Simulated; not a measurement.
# CeN, PBE: a self-consistent calculation at fixed positions

Program: an electronic-structure code (development build), plane waves with its own PAW datasets. The cell is a known structure type with other elements put in, at an estimated volume. It was generated, and needn't be a real material.

## Input

Lengths are in Å, energies in eV and positions fractional. Keys for the starting density, mixing and convergence are left out.

```yaml
crystal:
  lattice:
    - [0.0, 2.52612431, 2.52612431]
    - [2.52612431, 0.0, 2.52612431]
    - [2.52612431, 2.52612431, 0.0]
  atoms:
    - { symbol: Ce, position: [0.0, 0.0, 0.0], spin: 1.0 }
    - { symbol: "N", position: [0.5, 0.5, 0.5] }
kpoints:
  mp_grid: { grid: [6, 6, 6], shift: [0.0, 0.0, 0.0] }
magnetization:
  spin_polarized: true
scf:
  occupations: { method: fermi_dirac }
hamiltonian:
  pseudopotentials: { kind: paw }
  xc: pbe
basis:
  ecutwfc: 420
```

## Result

- Free energy: -6962.5836 eV per cell, -3481.2918 eV per atom (its zero depends on the PAW datasets)
- Energy extrapolated to zero smearing: -6962.5389 eV per cell
- Valence electrons: 17
- k-points at the start of the run: 16
- Spin: collinear, with every site's spin moment under 0.01 μB

Electrons near each atom are the smooth valence density's integral over a sphere (radii in Å: Ce 1.40, N 1.02). The spheres may overlap, only waves up to 11 Å⁻¹ are summed, and the values aren't ionic charges.

| Atom | Electrons |
|---|---|
| Ce 1 | 9.44 |
| N 2 | 4.79 |

Long-wave Fourier components of the smooth valence density, as its integral over the cell times exp(-iG·r), in electrons:

| h k l | d, Å | Re | Im |
|---|---|---|---|
| 0 0 1 | 2.917 | 0.95 | 0.00 |
| 0 1 0 | 2.917 | 0.95 | 0.00 |
| 1 0 0 | 2.917 | 0.95 | 0.00 |
| 1 1 1 | 2.917 | 0.95 | 0.00 |
| 0 1 1 | 2.526 | 6.15 | 0.00 |
| 1 0 1 | 2.526 | 6.15 | 0.00 |
| 1 1 0 | 2.526 | 6.15 | 0.00 |
| 0 1 -1 | 1.786 | 2.31 | 0.00 |
| 1 0 -1 | 1.786 | 2.31 | 0.00 |
| 1 1 2 | 1.786 | 2.31 | 0.00 |
| 1 -1 0 | 1.786 | 2.31 | 0.00 |
| 1 2 1 | 1.786 | 2.31 | 0.00 |
| 2 1 1 | 1.786 | 2.31 | 0.00 |
| 0 1 2 | 1.523 | -1.16 | 0.00 |

This state isn't known to be the ground state. An open f shell has many self-consistent states, and a run often ends in a higher one.
